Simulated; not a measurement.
# MnNiO2, r2SCAN with spin-orbit coupling: a self-consistent calculation at fixed positions

Program: an electronic-structure code (development build), plane waves with its own PAW datasets. The cell is a known structure type with other elements put in, at an estimated volume. It was generated, and needn't be a real material.

## Input

Lengths are in Å, energies in eV and positions fractional. Keys for the starting density, mixing and convergence are left out.

```yaml
crystal:
  lattice:
    - [1.404475, 2.432619, 0.0]
    - [-1.404475, 2.432619, 0.0]
    - [0.0, -1.621746, 5.884478]
  atoms:
    - { symbol: Mn, position: [0.0, 0.0, 0.0], spin: 4.5, spin_axis: [0.0, -0.26569, 0.96406] }
    - { symbol: Ni, position: [0.5, 0.5, 0.5], spin: -2, spin_axis: [0.0, -0.26569, 0.96406] }
    - { symbol: O, position: [0.11215, 0.11215, 0.33645] }
    - { symbol: O, position: [0.88785, 0.88785, 0.66355] }
kpoints:
  mp_grid: { grid: [7, 7, 3], shift: [0.0, 0.0, 0.5] }
magnetization:
  noncollinear: true
  spin_orbit: true
scf:
  occupations: { method: fermi_dirac }
hamiltonian:
  pseudopotentials: { kind: paw_fr }
  xc: r2scan
basis:
  ecutwfc: 500
```

## Result

- Free energy: -10882.7690 eV per cell, -2720.6923 eV per atom (its zero depends on the PAW datasets)
- Energy extrapolated to zero smearing: -10882.7375 eV per cell
- Valence electrons: 45
- k-points at the start of the run: 44
- Spin: spinor wavefunctions
- Total spin moment of the cell: about (0.0, -0.7, 2.5) μB

Electrons near each atom are the smooth valence density's integral over a sphere (radii in Å: Mn 1.40, Ni 1.38, O 0.95). The spheres may overlap, only waves up to 11 Å⁻¹ are summed, and the values aren't ionic charges. The spin moments are the program's own, under a smooth weight round each atom that overlaps its neighbours', so an atom can show some of a neighbour's spin and they needn't add up to the total.

| Atom | Electrons | Spin moment (x, y, z), μB |
|---|---|---|
| Mn 1 | 14.45 | 0.00, -0.91, 3.32 |
| Ni 2 | 19.03 | 0.00, 0.28, -1.00 |
| O 3 | 5.80 | 0.00, 0.01, -0.05 |
| O 4 | 5.80 | 0.00, 0.01, -0.05 |

Long-wave Fourier components of the smooth valence density, as its integral over the cell times exp(-iG·r), in electrons:

| h k l | d, Å | Re | Im |
|---|---|---|---|
| 0 0 1 | 5.885 | -8.86 | 0.00 |
| 0 0 2 | 2.942 | 19.5 | 0.00 |
| 0 1 0 | 2.410 | 2.62 | 0.00 |
| 1 0 0 | 2.410 | 2.62 | 0.00 |
| 1 1 -1 | 2.410 | 2.62 | 0.00 |
| 0 1 -1 | 2.345 | 21.6 | 0.00 |
| 1 0 -1 | 2.345 | 21.6 | 0.00 |
| 1 1 0 | 2.345 | 21.6 | 0.00 |
| 0 1 1 | 2.130 | 12.8 | 0.00 |
| 1 0 1 | 2.130 | 12.8 | 0.00 |
| 1 1 -2 | 2.130 | 12.8 | 0.00 |
| 0 1 -2 | 2.003 | -8.58 | 0.00 |
| 1 0 -2 | 2.003 | -8.58 | 0.00 |
| 1 1 1 | 2.003 | -8.58 | 0.00 |

This state isn't known to be the ground state.
